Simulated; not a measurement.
# KAuSn3, PBE: a self-consistent calculation at fixed positions

Program: an electronic-structure code (development build), plane waves with its own PAW datasets. The cell is a known structure type with other elements put in, then strained and with its atoms displaced. It was generated, and needn't be a real material.

## Input

Lengths are in Å, energies in eV and positions fractional. Keys for the starting density, mixing and convergence are left out.

```yaml
crystal:
  lattice:
    - [-0.044098, 4.916377, 0.041833]
    - [4.741267, -0.044098, -0.000254]
    - [2.348867, 2.389636, -5.410587]
  atoms:
    - { symbol: K, position: [0.014826, 0.026305, 0.011199] }
    - { symbol: Au, position: [0.413144, 0.356869, 0.250192] }
    - { symbol: Sn, position: [0.601557, 0.610646, 0.810213] }
    - { symbol: Sn, position: [0.259147, 0.716883, 0.517358] }
    - { symbol: Sn, position: [0.769918, 0.184016, 0.531155] }
kpoints:
  mp_grid: { grid: [4, 4, 4], shift: [0.5, 0.5, 0.5] }
magnetization:
  spin_polarized: false
scf:
  occupations: { method: cold, width: 0.0719 }
  lower_state_search: "off"
hamiltonian:
  pseudopotentials: { kind: paw }
  xc: pbe
basis:
  ecutwfc: 420
```

## Result

- Free energy: -32759.6564 eV per cell, -6551.9313 eV per atom (its zero depends on the PAW datasets)
- Energy extrapolated to zero smearing: -32759.6553 eV per cell
- Valence electrons: 70
- k-points at the start of the run: 32
- Spin: not polarised

Electrons near each atom are the smooth valence density's integral over a sphere (radii in Å: K 1.40, Au 1.40, Sn 1.40). The spheres may overlap, only waves up to 11 Å⁻¹ are summed, and the values aren't ionic charges.

| Atom | Electrons |
|---|---|
| K 1 | 7.89 |
| Au 2 | 18.03 |
| Sn 3 | 12.60 |
| Sn 4 | 12.30 |
| Sn 5 | 12.35 |

Long-wave Fourier components of the smooth valence density, as its integral over the cell times exp(-iG·r), in electrons:

| h k l | d, Å | Re | Im |
|---|---|---|---|
| 0 0 1 | 5.431 | -11.3 | -2.55 |
| 1 0 0 | 4.507 | -14.3 | -2.19 |
| 1 0 1 | 4.450 | -11.9 | 6.66 |
| 0 1 0 | 4.345 | -8.92 | -5.41 |
| 0 1 1 | 4.345 | -15.8 | 2.57 |
| 1 -1 0 | 3.444 | 10.3 | 3.48 |
| 1 1 1 | 3.381 | 8.95 | -5.89 |
| 1 0 -1 | 2.939 | 13.1 | -2.17 |
| 1 -1 -1 | 2.924 | 27.6 | 0.23 |
| 1 -1 1 | 2.893 | 16.6 | -11.3 |
| 1 0 2 | 2.892 | 17.5 | -3.76 |
| 1 1 0 | 2.886 | 23.2 | 5.72 |
| 0 1 -1 | 2.877 | 14.1 | -1.03 |
| 0 1 2 | 2.877 | 12.9 | -0.50 |

This state isn't known to be the ground state.
